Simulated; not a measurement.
# O10V4Na2, PBE +U: a self-consistent calculation at fixed positions

Program: an electronic-structure code (development build), plane waves with its own PAW datasets. The cell matches entry 1521531 of the Crystallography Open Database, at 1.041 times its volume per atom.

## Input

Lengths are in Å, energies in eV and positions fractional. Keys for the starting density, mixing and convergence are left out.

```yaml
crystal:
  lattice:
    - [11.40453817, 0.0, 0.0]
    - [0.0, 3.70053319, 0.0]
    - [0.0, 0.0, 3.90262739]
  atoms:
    - { symbol: O, position: [0.9176, 0.25, 0.959], spin: 0.0 }
    - { symbol: O, position: [0.5824, 0.25, 0.959], spin: 0.0 }
    - { symbol: O, position: [0.4176, 0.75, 0.041], spin: 0.0 }
    - { symbol: O, position: [0.0824, 0.75, 0.041], spin: 0.0 }
    - { symbol: O, position: [0.094, 0.25, 0.543], spin: 0.0 }
    - { symbol: O, position: [0.406, 0.25, 0.543], spin: 0.0 }
    - { symbol: O, position: [0.594, 0.75, 0.457], spin: 0.0 }
    - { symbol: O, position: [0.906, 0.75, 0.457], spin: 0.0 }
    - { symbol: O, position: [0.25, 0.25, 0.058], spin: 0.0 }
    - { symbol: O, position: [0.75, 0.75, 0.942], spin: 0.0 }
    - { symbol: V, position: [0.094, 0.25, 0.0942], spin: 2.0 }
    - { symbol: V, position: [0.406, 0.25, 0.0942], spin: -2.0 }
    - { symbol: V, position: [0.594, 0.75, 0.9058], spin: 2.0 }
    - { symbol: V, position: [0.906, 0.75, 0.9058], spin: -2.0 }
    - { symbol: Na, position: [0.75, 0.25, 0.409], spin: 0.0 }
    - { symbol: Na, position: [0.25, 0.75, 0.591], spin: 0.0 }
kpoints:
  mp_grid: { grid: [2, 5, 5], shift: [0.5, 0.0, 0.5] }
magnetization:
  spin_polarized: true
scf:
  occupations: { method: fermi_dirac, width: 0.1089 }
hamiltonian:
  pseudopotentials: { kind: paw }
  xc: pbe
  hubbard:
    projectors: all-electron-ortho-atomic
    sites: [{ species: V, l: d, u_eff: 5.35 }]
basis:
  ecutwfc: 420
```

## Result

- Free energy: -20285.2514 eV per cell, -1267.8282 eV per atom (its zero depends on the PAW datasets)
- Energy extrapolated to zero smearing: -20285.2361 eV per cell
- Valence electrons: 130
- k-points at the start of the run: 9
- Spin: collinear
- Total spin moment of the cell: about -2.0 μB

Electrons near each atom are the smooth valence density's integral over a sphere (radii in Å: O 0.95, V 1.40, Na 1.40). The spheres may overlap, only waves up to 11 Å⁻¹ are summed, and the values aren't ionic charges. The spin moments are the program's own, from other spheres that don't overlap.

| Atom | Electrons | Spin moment, μB |
|---|---|---|
| O 1 | 5.81 | 0.05 |
| O 2 | 5.80 | 0.05 |
| O 3 | 5.81 | 0.05 |
| O 4 | 5.80 | 0.05 |
| O 5 | 5.67 | 0.12 |
| O 6 | 5.70 | 0.12 |
| O 7 | 5.67 | 0.12 |
| O 8 | 5.70 | 0.12 |
| O 9 | 5.80 | 0.13 |
| O 10 | 5.80 | 0.13 |
| V 11 | 13.78 | -0.36 |
| V 12 | 13.83 | -0.74 |
| V 13 | 13.78 | -0.36 |
| V 14 | 13.83 | -0.74 |
| Na 15 | 8.30 | 0.00 |
| Na 16 | 8.30 | 0.00 |

Long-wave Fourier components of the smooth valence density, as its integral over the cell times exp(-iG·r), in electrons:

| h k l | d, Å | Re | Im |
|---|---|---|---|
| 2 0 0 | 5.702 | 9.46 | 0.17 |
| 0 0 1 | 3.903 | 28.6 | 0.00 |
| 1 0 1 | 3.692 | -6.83 | 0.05 |
| 1 0 -1 | 3.692 | 6.83 | -0.05 |
| 1 1 0 | 3.520 | -16.9 | 0.05 |
| 1 -1 0 | 3.520 | 16.9 | -0.05 |
| 2 0 1 | 3.221 | 15.8 | 0.04 |
| 2 0 -1 | 3.221 | 15.8 | 0.04 |
| 4 0 0 | 2.851 | -21.3 | 0.17 |
| 3 0 1 | 2.723 | -20.5 | 0.00 |
| 3 0 -1 | 2.723 | 20.5 | 0.00 |
| 0 1 1 | 2.685 | -18.0 | 0.00 |
| 0 1 -1 | 2.685 | 18.0 | 0.00 |
| 3 1 0 | 2.652 | -32.7 | -0.01 |

This state isn't known to be the ground state.
